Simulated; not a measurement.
# LiCs2F6Ga, PBE: a self-consistent calculation at fixed positions

Program: an electronic-structure code (development build), plane waves with its own PAW datasets. The cell is strained, with displaced atoms. It was generated, and needn't be a real material.

## Input

Lengths are in Å, energies in eV and positions fractional. Keys for the starting density, mixing and convergence are left out.

```yaml
crystal:
  lattice:
    - [3.157982, 5.488662, 0.080336]
    - [-3.164243, 5.492277, 0.027788]
    - [0.042769, 0.050807, 5.155262]
  atoms:
    - { symbol: Li, position: [0.997939, 0.012779, 0.474009] }
    - { symbol: Cs, position: [0.329479, 0.312382, 0.276905] }
    - { symbol: Cs, position: [0.684362, 0.687901, 0.722351] }
    - { symbol: F, position: [0.176887, 0.142968, 0.74928] }
    - { symbol: F, position: [0.750911, 0.144392, 0.742214] }
    - { symbol: F, position: [0.136801, 0.707439, 0.762509] }
    - { symbol: F, position: [0.238978, 0.868765, 0.250653] }
    - { symbol: F, position: [0.889599, 0.83359, 0.224405] }
    - { symbol: F, position: [0.835527, 0.318235, 0.224569] }
    - { symbol: Ga, position: [0.976873, 0.994691, 0.99982] }
kpoints:
  mp_grid: { grid: [4, 4, 4], shift: [0.5, 0.0, 0.5] }
magnetization:
  spin_polarized: false
scf:
  occupations: { method: fermi_dirac }
  lower_state_search: "off"
hamiltonian:
  pseudopotentials: { kind: paw }
  xc: pbe
basis:
  ecutwfc: 420
```

## Result

- Free energy: -20189.8642 eV per cell, -2018.9864 eV per atom (its zero depends on the PAW datasets)
- Energy extrapolated to zero smearing: -20189.8642 eV per cell
- Valence electrons: 76
- k-points at the start of the run: 32
- Spin: not polarised

Electrons near each atom are the smooth valence density's integral over a sphere (radii in Å: Li 1.40, Cs 1.40, F 0.96, Ga 1.40). The spheres may overlap, only waves up to 11 Å⁻¹ are summed, and the values aren't ionic charges.

| Atom | Electrons |
|---|---|
| Li 1 | 3.99 |
| Cs 2 | 6.68 |
| Cs 3 | 6.70 |
| F 4 | 6.66 |
| F 5 | 6.73 |
| F 6 | 6.69 |
| F 7 | 6.73 |
| F 8 | 6.75 |
| F 9 | 6.67 |
| Ga 10 | 12.89 |

Long-wave Fourier components of the smooth valence density, as its integral over the cell times exp(-iG·r), in electrons:

| h k l | d, Å | Re | Im |
|---|---|---|---|
| 1 1 0 | 5.490 | 19.0 | 2.54 |
| 0 1 0 | 5.482 | 20.2 | 0.70 |
| 1 0 0 | 5.475 | 24.2 | 0.73 |
| 0 0 1 | 5.154 | 8.82 | -0.17 |
| 1 0 1 | 3.799 | 9.13 | 0.83 |
| 1 1 1 | 3.795 | 9.44 | 0.05 |
| 0 1 -1 | 3.764 | 8.16 | 0.15 |
| 0 1 1 | 3.746 | 8.00 | 2.10 |
| 1 1 -1 | 3.721 | 8.74 | 4.49 |
| 1 0 -1 | 3.708 | 10.4 | 3.56 |
| 1 2 0 | 3.169 | 6.38 | 2.29 |
| 2 1 0 | 3.165 | 11.6 | 6.71 |
| 1 -1 0 | 3.161 | 9.40 | -4.71 |
| 2 2 0 | 2.745 | -0.52 | 5.03 |

This state isn't known to be the ground state.
